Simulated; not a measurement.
# Sb4As2S4, a composed functional: a self-consistent calculation at fixed positions

Program: an electronic-structure code (development build), plane waves with its own PAW datasets. The cell is a known structure type with other elements put in, at an estimated volume, with no exact symmetry. It was generated, and needn't be a real material.

## Input

Lengths are in Å, energies in eV and positions fractional. Keys for the starting density, mixing and convergence are left out.

```yaml
crystal:
  lattice:
    - [-0.04975071, 3.93215555, 0.0929012]
    - [5.40232728, -2.03362344, 0.02216379]
    - [-0.21626345, 1.70158418, -10.71904153]
  atoms:
    - { symbol: Sb, position: [0.836874, 0.740842, 0.813154] }
    - { symbol: Sb, position: [0.078959, 0.25018, 0.168729] }
    - { symbol: Sb, position: [0.819583, 0.213106, 0.575764] }
    - { symbol: Sb, position: [0.233168, 0.691764, 0.382979] }
    - { symbol: As, position: [0.295519, 0.747953, 0.986956] }
    - { symbol: As, position: [0.544314, 0.221742, 0.022797] }
    - { symbol: S, position: [0.218189, 0.203895, 0.792571] }
    - { symbol: S, position: [0.886058, 0.844728, 0.257978] }
    - { symbol: S, position: [0.600926, 0.801477, 0.610183] }
    - { symbol: S, position: [0.454088, 0.305488, 0.413924] }
kpoints:
  mp_grid: { grid: [5, 4, 2], shift: [0.5, 0.5, 0.5] }
magnetization:
  spin_polarized: false
scf:
  occupations: { method: fermi_dirac, width: 0.0409 }
  lower_state_search: "off"
hamiltonian:
  pseudopotentials: { kind: paw }
  xc: { exchange: r2scan, correlation: pbe }
basis:
  ecutwfc: 500
```

## Result

- Free energy: -39345.0394 eV per cell, -3934.5039 eV per atom (its zero depends on the PAW datasets)
- Energy extrapolated to zero smearing: -39345.0376 eV per cell
- Valence electrons: 114
- k-points at the start of the run: 20
- Spin: not polarised

Electrons near each atom are the smooth valence density's integral over a sphere (radii in Å: Sb 1.40, As 1.40, S 1.32). The spheres may overlap, only waves up to 11 Å⁻¹ are summed, and the values aren't ionic charges.

| Atom | Electrons |
|---|---|
| Sb 1 | 12.99 |
| Sb 2 | 13.24 |
| Sb 3 | 13.03 |
| Sb 4 | 12.89 |
| As 5 | 13.98 |
| As 6 | 14.19 |
| S 7 | 5.25 |
| S 8 | 5.48 |
| S 9 | 5.50 |
| S 10 | 5.36 |

Long-wave Fourier components of the smooth valence density, as its integral over the cell times exp(-iG·r), in electrons:

| h k l | d, Å | Re | Im |
|---|---|---|---|
| 0 0 1 | 10.753 | 10.0 | -2.60 |
| 0 0 2 | 5.376 | 12.9 | 1.28 |
| 0 1 0 | 5.374 | 3.55 | -0.95 |
| 0 1 -1 | 4.869 | 11.4 | -3.42 |
| 0 1 1 | 4.748 | -5.47 | 3.71 |
| 0 1 -2 | 3.862 | 31.4 | 1.08 |
| 0 1 2 | 3.742 | -31.0 | -14.9 |
| 1 -1 0 | 3.688 | -10.4 | 4.56 |
| 1 -1 1 | 3.645 | 8.59 | -6.45 |
| 1 0 0 | 3.640 | 2.86 | -4.77 |
| 0 0 3 | 3.584 | 5.89 | -2.83 |
| 1 0 1 | 3.573 | -24.9 | -11.3 |
| 1 -1 -1 | 3.351 | -3.87 | -17.0 |
| 1 0 -1 | 3.335 | 10.2 | -6.46 |

This state isn't known to be the ground state.
